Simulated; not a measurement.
# Ge2Zn2S8Li4, PBE: a self-consistent calculation at fixed positions

Program: an electronic-structure code (development build), plane waves with its own PAW datasets. The cell is disordered. It was generated, and needn't be a real material.

## Input

Lengths are in Å, energies in eV and positions fractional. Keys for the starting density, mixing and convergence are left out.

```yaml
crystal:
  lattice:
    - [8.516034, 0.776847, 0.24871]
    - [-1.004488, 5.38738, -0.459613]
    - [-0.937962, -0.79411, 7.552508]
  atoms:
    - { symbol: Ge, position: [0.578867, 0.92326, 0.38195] }
    - { symbol: Ge, position: [0.972725, 0.422157, 0.571018] }
    - { symbol: Zn, position: [0.642941, 0.449674, 0.460318] }
    - { symbol: Zn, position: [0.685743, 0.195746, 0.099276] }
    - { symbol: S, position: [0.274921, 0.701093, 0.264917] }
    - { symbol: S, position: [0.248583, 0.191796, 0.054905] }
    - { symbol: S, position: [0.882302, 0.778833, 0.370273] }
    - { symbol: S, position: [0.223122, 0.100565, 0.697185] }
    - { symbol: S, position: [0.130585, 0.106464, 0.351228] }
    - { symbol: S, position: [0.333667, 0.479286, 0.546978] }
    - { symbol: S, position: [0.999145, 0.421041, 0.155345] }
    - { symbol: S, position: [0.462123, 0.519095, 0.961038] }
    - { symbol: Li, position: [0.517971, 0.905608, 0.758405] }
    - { symbol: Li, position: [0.156943, 0.683897, 0.903136] }
    - { symbol: Li, position: [0.771482, 0.569734, 0.854745] }
    - { symbol: Li, position: [0.92197, 0.079957, 0.827776] }
kpoints:
  mp_grid: { grid: [2, 4, 3], shift: [0.5, 0.5, 0.0] }
magnetization:
  spin_polarized: false
scf:
  occupations: { method: fermi_dirac }
  lower_state_search: "off"
hamiltonian:
  pseudopotentials: { kind: paw }
  xc: pbe
basis:
  ecutwfc: 420
```

## Result

- Free energy: -23259.4603 eV per cell, -1453.7163 eV per atom (its zero depends on the PAW datasets)
- Energy extrapolated to zero smearing: -23259.3213 eV per cell
- Valence electrons: 112
- k-points at the start of the run: 12
- Spin: not polarised

Electrons near each atom are the smooth valence density's integral over a sphere (radii in Å: Ge 1.40, Zn 1.40, S 1.32, Li 1.40). The spheres may overlap, only waves up to 11 Å⁻¹ are summed, and the values aren't ionic charges.

| Atom | Electrons |
|---|---|
| Ge 1 | 12.46 |
| Ge 2 | 12.46 |
| Zn 3 | 10.93 |
| Zn 4 | 10.85 |
| S 5 | 4.99 |
| S 6 | 5.00 |
| S 7 | 5.02 |
| S 8 | 5.03 |
| S 9 | 4.97 |
| S 10 | 4.96 |
| S 11 | 5.03 |
| S 12 | 5.03 |
| Li 13 | 2.38 |
| Li 14 | 2.40 |
| Li 15 | 2.40 |
| Li 16 | 2.38 |

Long-wave Fourier components of the smooth valence density, as the integral over the cell of the density times exp(-iG·r), in electrons:

| h k l | d, Å | Re | Im |
|---|---|---|---|
| 1 0 0 | 8.454 | -3.44 | 7.41 |
| 0 0 1 | 7.496 | -18.8 | -15.5 |
| 1 0 -1 | 5.977 | -10.1 | -13.5 |
| 0 1 0 | 5.392 | -10.4 | -13.0 |
| 1 0 1 | 5.301 | 6.19 | 2.00 |
| 1 -1 0 | 4.801 | -12.5 | 5.17 |
| 0 1 -1 | 4.788 | 6.53 | 1.30 |
| 1 1 0 | 4.328 | -5.76 | -9.44 |
| 2 0 0 | 4.227 | 2.43 | -17.2 |
| 1 -1 1 | 4.210 | 3.00 | 5.86 |
| 1 1 -1 | 4.123 | 6.65 | 14.0 |
| 0 1 1 | 4.057 | 9.78 | -13.8 |
| 1 -1 -1 | 3.894 | -2.80 | -8.16 |
| 2 0 -1 | 3.888 | 0.42 | 0.43 |

This state isn't known to be the ground state.
